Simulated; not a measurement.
# Ga8H7Sr4, r2SCAN: a self-consistent calculation at fixed positions

Program: an electronic-structure code (development build), plane waves with its own PAW datasets. The cell is a crystal's, with a point defect. It was generated, and needn't be a real material.

## Input

Lengths are in Å, energies in eV and positions fractional. Keys for the starting density, mixing and convergence are left out.

```yaml
crystal:
  lattice:
    - [4.495052, 7.833174, -0.181948]
    - [-4.334878, 7.740698, -0.079721]
    - [-0.054671, -0.080795, 4.75149]
  atoms:
    - { symbol: Ga, position: [0.176707, 0.167677, 0.48074] }
    - { symbol: Ga, position: [0.17645, 0.654282, 0.442001] }
    - { symbol: Ga, position: [0.660239, 0.153374, 0.491086] }
    - { symbol: Ga, position: [0.682833, 0.652534, 0.47352] }
    - { symbol: Ga, position: [0.34225, 0.329072, 0.550713] }
    - { symbol: Ga, position: [0.325721, 0.814304, 0.542628] }
    - { symbol: Ga, position: [0.83302, 0.326113, 0.50146] }
    - { symbol: Ga, position: [0.833389, 0.837236, 0.539873] }
    - { symbol: H, position: [0.168584, 0.167421, 0.068876] }
    - { symbol: H, position: [0.17368, 0.66348, 0.089589] }
    - { symbol: H, position: [0.668114, 0.155188, 0.087082] }
    - { symbol: H, position: [0.627722, 0.689173, 0.124347] }
    - { symbol: H, position: [0.336896, 0.820972, 0.904581] }
    - { symbol: H, position: [0.811531, 0.384236, 0.912178] }
    - { symbol: H, position: [0.84994, 0.829582, 0.900848] }
    - { symbol: Sr, position: [0.004328, 0.017649, 0.015346] }
    - { symbol: Sr, position: [0.981003, 0.504191, 0.011504] }
    - { symbol: Sr, position: [0.480905, 0.011924, 0.019821] }
    - { symbol: Sr, position: [0.498666, 0.505547, 0.006485] }
kpoints:
  mp_grid: { grid: [3, 3, 4], shift: [0.0, 0.0, 0.0] }
magnetization:
  spin_polarized: false
scf:
  occupations: { method: fermi_dirac }
  lower_state_search: "off"
hamiltonian:
  pseudopotentials: { kind: paw }
  xc: r2scan
total_charge: 1
basis:
  ecutwfc: 500
```

## Result

- Free energy: -44669.9578 eV per cell, -2351.0504 eV per atom (its zero depends on the PAW datasets)
- Energy extrapolated to zero smearing: -44669.8762 eV per cell
- Valence electrons: 150
- k-points at the start of the run: 19
- Spin: not polarised

Electrons near each atom are the smooth valence density's integral over a sphere (radii in Å: Ga 1.40, H 0.66, Sr 1.40). The spheres may overlap, only waves up to 11 Å⁻¹ are summed, and the values aren't ionic charges.

| Atom | Electrons |
|---|---|
| Ga 1 | 11.99 |
| Ga 2 | 12.19 |
| Ga 3 | 12.08 |
| Ga 4 | 12.12 |
| Ga 5 | 12.06 |
| Ga 6 | 12.09 |
| Ga 7 | 12.02 |
| Ga 8 | 12.14 |
| H 9 | 0.64 |
| H 10 | 0.66 |
| H 11 | 0.62 |
| H 12 | 0.68 |
| H 13 | 0.67 |
| H 14 | 0.64 |
| H 15 | 0.66 |
| Sr 16 | 7.95 |
| Sr 17 | 7.98 |
| Sr 18 | 7.96 |
| Sr 19 | 8.00 |

Long-wave Fourier components of the smooth valence density, as its integral over the cell times exp(-iG·r), in electrons:

| h k l | d, Å | Re | Im |
|---|---|---|---|
| 1 1 0 | 7.782 | 0.80 | -0.38 |
| 1 0 0 | 7.745 | -0.56 | 0.07 |
| 0 1 0 | 7.612 | -0.97 | -0.38 |
| 0 0 1 | 4.748 | -53.5 | -1.24 |
| 2 1 0 | 4.513 | -0.61 | -5.47 |
| 1 2 0 | 4.434 | -1.57 | 5.53 |
| 1 -1 0 | 4.413 | -0.78 | -1.46 |
| 1 0 -1 | 4.116 | 0.72 | 1.95 |
| 1 1 -1 | 4.115 | 1.69 | -3.39 |
| 0 1 1 | 4.035 | 1.56 | 3.50 |
| 0 1 -1 | 4.023 | 0.09 | -1.39 |
| 1 1 1 | 3.995 | -1.43 | -5.09 |
| 1 0 1 | 3.984 | 0.98 | -3.04 |
| 2 2 0 | 3.891 | -18.8 | -1.50 |

This state isn't known to be the ground state.
